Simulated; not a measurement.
# Li4Ge4N2, HSE06: a self-consistent calculation at fixed positions

Program: an electronic-structure code (development build), plane waves with its own PAW datasets. The cell is a known structure type with other elements put in, then strained and with its atoms displaced. It was generated, and needn't be a real material.

## Input

Lengths are in Å, energies in eV and positions fractional. Keys for the starting density, mixing and convergence are left out.

```yaml
crystal:
  lattice:
    - [6.124251, -0.067296, -0.000106]
    - [-0.039083, 3.418731, 0.059058]
    - [-2.545085, 0.151599, 7.607396]
  atoms:
    - { symbol: Li, position: [0.796259, 0.253395, 0.040774] }
    - { symbol: Li, position: [0.196903, 0.741005, 0.961065] }
    - { symbol: Li, position: [0.801315, 0.252592, 0.604274] }
    - { symbol: Li, position: [0.212396, 0.749202, 0.383994] }
    - { symbol: Ge, position: [0.340766, 0.249724, 0.700897] }
    - { symbol: Ge, position: [0.670286, 0.74896, 0.29268] }
    - { symbol: Ge, position: [0.445377, 0.249822, 0.245705] }
    - { symbol: Ge, position: [0.543519, 0.739342, 0.750904] }
    - { symbol: "N", position: [0.17477, 0.263237, 0.16704] }
    - { symbol: "N", position: [0.804573, 0.726023, 0.834788] }
kpoints:
  mp_grid: { grid: [2, 3, 2], shift: [0, 0, 0] }
magnetization:
  spin_polarized: false
scf:
  occupations: { method: gaussian, width: 0.145 }
hamiltonian:
  pseudopotentials: { kind: paw }
  xc: hse06
basis:
  ecutwfc: 420
```

## Result

The hybrid ran on the mesh above. Its free energy and density were then corrected to a 3×5×3 mesh, by adding the change that a PBE run showed between the two meshes.

- Free energy: -18763.8526 eV per cell, -1876.3853 eV per atom (its zero depends on the PAW datasets)
- Valence electrons: 78
- k-points at the start of the run: 8
- Spin: not polarised

Electrons near each atom are the smooth valence density's integral over a sphere (radii in Å: Li 1.40, Ge 1.40, N 1.02). The spheres may overlap, only waves up to 11 Å⁻¹ are summed, and the values aren't ionic charges.

| Atom | Electrons |
|---|---|
| Li 1 | 2.67 |
| Li 2 | 2.60 |
| Li 3 | 2.50 |
| Li 4 | 2.63 |
| Ge 5 | 13.60 |
| Ge 6 | 13.39 |
| Ge 7 | 14.54 |
| Ge 8 | 14.91 |
| N 9 | 5.03 |
| N 10 | 5.10 |

Long-wave Fourier components of the smooth valence density, as its integral over the cell times exp(-iG·r), in electrons:

| h k l | d, Å | Re | Im |
|---|---|---|---|
| 0 0 1 | 7.604 | -1.09 | -0.37 |
| 1 0 0 | 5.808 | -29.6 | -0.18 |
| 1 0 -1 | 5.539 | 1.68 | 1.62 |
| 1 0 1 | 4.039 | 8.63 | -0.87 |
| 0 0 2 | 3.802 | -39.6 | -1.14 |
| 1 0 -2 | 3.776 | 40.7 | -0.39 |
| 0 1 0 | 3.417 | -1.84 | -0.04 |
| 0 1 1 | 3.156 | -5.85 | -0.56 |
| 0 1 -1 | 3.078 | 4.71 | 1.11 |
| 2 0 -1 | 3.054 | 10.5 | -2.70 |
| 1 -1 0 | 2.959 | 22.0 | -0.35 |
| 1 -1 -1 | 2.954 | 3.62 | 0.35 |
| 1 1 0 | 2.931 | -21.3 | -0.53 |
| 2 0 0 | 2.904 | -4.02 | 1.29 |

This state isn't known to be the ground state.
